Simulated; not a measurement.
# Si2Co2O6, r2SCAN: a self-consistent calculation at fixed positions

Program: an electronic-structure code (development build), plane waves with its own PAW datasets. The cell is a known structure type with other elements put in, at an estimated volume. It was generated, and needn't be a real material.

## Input

Lengths are in Å, energies in eV and positions fractional. Keys for the starting density, mixing and convergence are left out.

```yaml
crystal:
  lattice:
    - [3.4297403, 0.0, 3.45771614]
    - [0.0, 3.4297403, 0.0]
    - [3.4297403, 0.0, -3.45771614]
  atoms:
    - { symbol: Si, position: [0.0, 0.0, 0.0] }
    - { symbol: Si, position: [0.5, 0.0, 0.5] }
    - { symbol: Co, position: [0.011, 0.5, 0.489] }
    - { symbol: Co, position: [0.511, 0.5, 0.989] }
    - { symbol: O, position: [0.2395, 0.5, 0.2605] }
    - { symbol: O, position: [0.7395, 0.5, 0.7605] }
    - { symbol: O, position: [0.494, 0.0, 0.006] }
    - { symbol: O, position: [0.994, 0.0, 0.506] }
    - { symbol: O, position: [0.244, 0.5, 0.756] }
    - { symbol: O, position: [0.744, 0.5, 0.256] }
kpoints:
  mp_grid: { grid: [4, 5, 4], shift: [0.5, 0.0, 0.5] }
magnetization:
  spin_polarized: true
scf:
  occupations: { method: fermi_dirac }
hamiltonian:
  pseudopotentials: { kind: paw }
  xc: r2scan
basis:
  ecutwfc: 500
```

## Result

- Free energy: -14938.9628 eV per cell, -1493.8963 eV per atom (its zero depends on the PAW datasets)
- Energy extrapolated to zero smearing: -14938.9183 eV per cell
- Valence electrons: 78
- k-points at the start of the run: 18
- Spin: collinear, with every site's spin moment under 0.01 μB

Electrons near each atom are the smooth valence density's integral over a sphere (radii in Å: Si 1.40, Co 1.39, O 0.95). The spheres may overlap, only waves up to 11 Å⁻¹ are summed, and the values aren't ionic charges.

| Atom | Electrons |
|---|---|
| Si 1 | 2.78 |
| Si 2 | 2.78 |
| Co 3 | 20.77 |
| Co 4 | 20.77 |
| O 5 | 5.95 |
| O 6 | 5.95 |
| O 7 | 5.90 |
| O 8 | 5.90 |
| O 9 | 5.90 |
| O 10 | 5.90 |

Long-wave Fourier components of the smooth valence density, as the integral over the cell of the density times exp(-iG·r), in electrons:

| h k l | d, Å | Re | Im |
|---|---|---|---|
| 1 0 -1 | 3.458 | -33.3 | 3.47 |
| 0 1 0 | 3.430 | -33.4 | 0.00 |
| 1 0 1 | 3.430 | -33.4 | 0.00 |
| 1 1 -1 | 2.435 | 15.0 | -4.08 |
| 1 -1 -1 | 2.435 | 15.0 | -4.08 |
| 0 0 2 | 2.435 | 15.0 | 4.08 |
| 2 0 0 | 2.435 | 15.0 | -4.08 |
| 1 1 1 | 2.425 | 15.1 | 0.00 |
| 1 -1 1 | 2.425 | 15.1 | 0.00 |
| 0 1 2 | 1.986 | -0.71 | -4.41 |
| 0 1 -2 | 1.986 | -0.71 | 4.41 |
| 2 1 0 | 1.986 | -0.71 | 4.41 |
| 2 -1 0 | 1.986 | -0.71 | 4.41 |
| 2 0 -2 | 1.729 | 30.1 | -1.80 |

This state isn't known to be the ground state.
